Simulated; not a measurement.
# Hf8Pr4, PBE: a self-consistent calculation at fixed positions

Program: an electronic-structure code (development build), plane waves with its own PAW datasets. The cell is a known structure type with other elements put in, at an estimated volume. It was generated, and needn't be a real material.

## Input

Lengths are in Å, energies in eV and positions fractional. Keys for the starting density, mixing and convergence are left out.

```yaml
crystal:
  lattice:
    - [4.07391855, 4.07391855, 8.1478371]
    - [-4.07391855, 4.07391855, 0.0]
    - [4.07391855, 4.07391855, 0.0]
  atoms:
    - { symbol: Hf, position: [0.125, 0.5, 0.625] }
    - { symbol: Hf, position: [0.625, 0.0, 0.625] }
    - { symbol: Hf, position: [0.375, 0.75, 0.625] }
    - { symbol: Hf, position: [0.875, 0.25, 0.625] }
    - { symbol: Hf, position: [0.125, 0.5, 0.125] }
    - { symbol: Hf, position: [0.625, 0.0, 0.125] }
    - { symbol: Hf, position: [0.375, 0.25, 0.625] }
    - { symbol: Hf, position: [0.875, 0.75, 0.625] }
    - { symbol: Pr, position: [0.0, 0.0, 0.0], spin: 2.0 }
    - { symbol: Pr, position: [0.5, 0.5, 0.0], spin: -2.0 }
    - { symbol: Pr, position: [0.25, 0.0, 0.25], spin: 2.0 }
    - { symbol: Pr, position: [0.75, 0.5, 0.25], spin: -2.0 }
kpoints:
  mp_grid: { grid: [3, 3, 4], shift: [0.0, 0.5, 0.0] }
magnetization:
  spin_polarized: true
scf:
  occupations: { method: gaussian, width: 0.0183 }
hamiltonian:
  pseudopotentials: { kind: paw }
  xc: pbe
basis:
  ecutwfc: 420
```

## Result

- Free energy: -153503.0037 eV per cell, -12791.9170 eV per atom (its zero depends on the PAW datasets)
- Energy extrapolated to zero smearing: -153503.0014 eV per cell
- Valence electrons: 260
- k-points at the start of the run: 19 (the crystal's symmetry wasn't imposed)
- Spin: collinear

Electrons near each atom are the smooth valence density's integral over a sphere (radii in Å: Hf 1.40, Pr 1.40). The spheres may overlap, only waves up to 11 Å⁻¹ are summed, and the values aren't ionic charges. The spin moments are the program's own, from other spheres that don't overlap.

| Atom | Electrons | Spin moment, μB |
|---|---|---|
| Hf 1 | 24.32 | 0.04 |
| Hf 2 | 24.32 | -0.04 |
| Hf 3 | 24.32 | 0.00 |
| Hf 4 | 24.32 | 0.00 |
| Hf 5 | 24.32 | 0.03 |
| Hf 6 | 24.32 | -0.03 |
| Hf 7 | 24.32 | 0.00 |
| Hf 8 | 24.32 | 0.00 |
| Pr 9 | 10.60 | 2.01 |
| Pr 10 | 10.60 | -2.01 |
| Pr 11 | 10.60 | 2.01 |
| Pr 12 | 10.60 | -2.01 |

Long-wave Fourier components of the smooth valence density, as its integral over the cell times exp(-iG·r), in electrons:

| h k l | d, Å | Re | Im |
|---|---|---|---|
| 0 0 1 | 4.704 | -43.5 | 43.5 |
| 1 1 0 | 4.704 | -43.5 | 43.5 |
| 1 -1 0 | 4.704 | -43.5 | 43.5 |
| 2 0 1 | 4.704 | -43.5 | -43.5 |
| 3 1 1 | 2.881 | 21.3 | 0.00 |
| 3 -1 1 | 2.881 | 21.2 | 0.00 |
| 0 2 0 | 2.881 | 21.2 | 0.00 |
| 1 1 -1 | 2.881 | 21.2 | 0.00 |
| 1 -1 -1 | 2.881 | 21.3 | 0.00 |
| 2 0 2 | 2.881 | 21.2 | 0.00 |
| 0 2 1 | 2.457 | 50.1 | -50.1 |
| 0 2 -1 | 2.457 | 50.1 | 50.1 |
| 1 1 2 | 2.457 | 50.1 | 50.1 |
| 1 -1 2 | 2.457 | 50.1 | 50.1 |

This state isn't known to be the ground state. An open f shell has many self-consistent states, and a run often ends in a higher one.
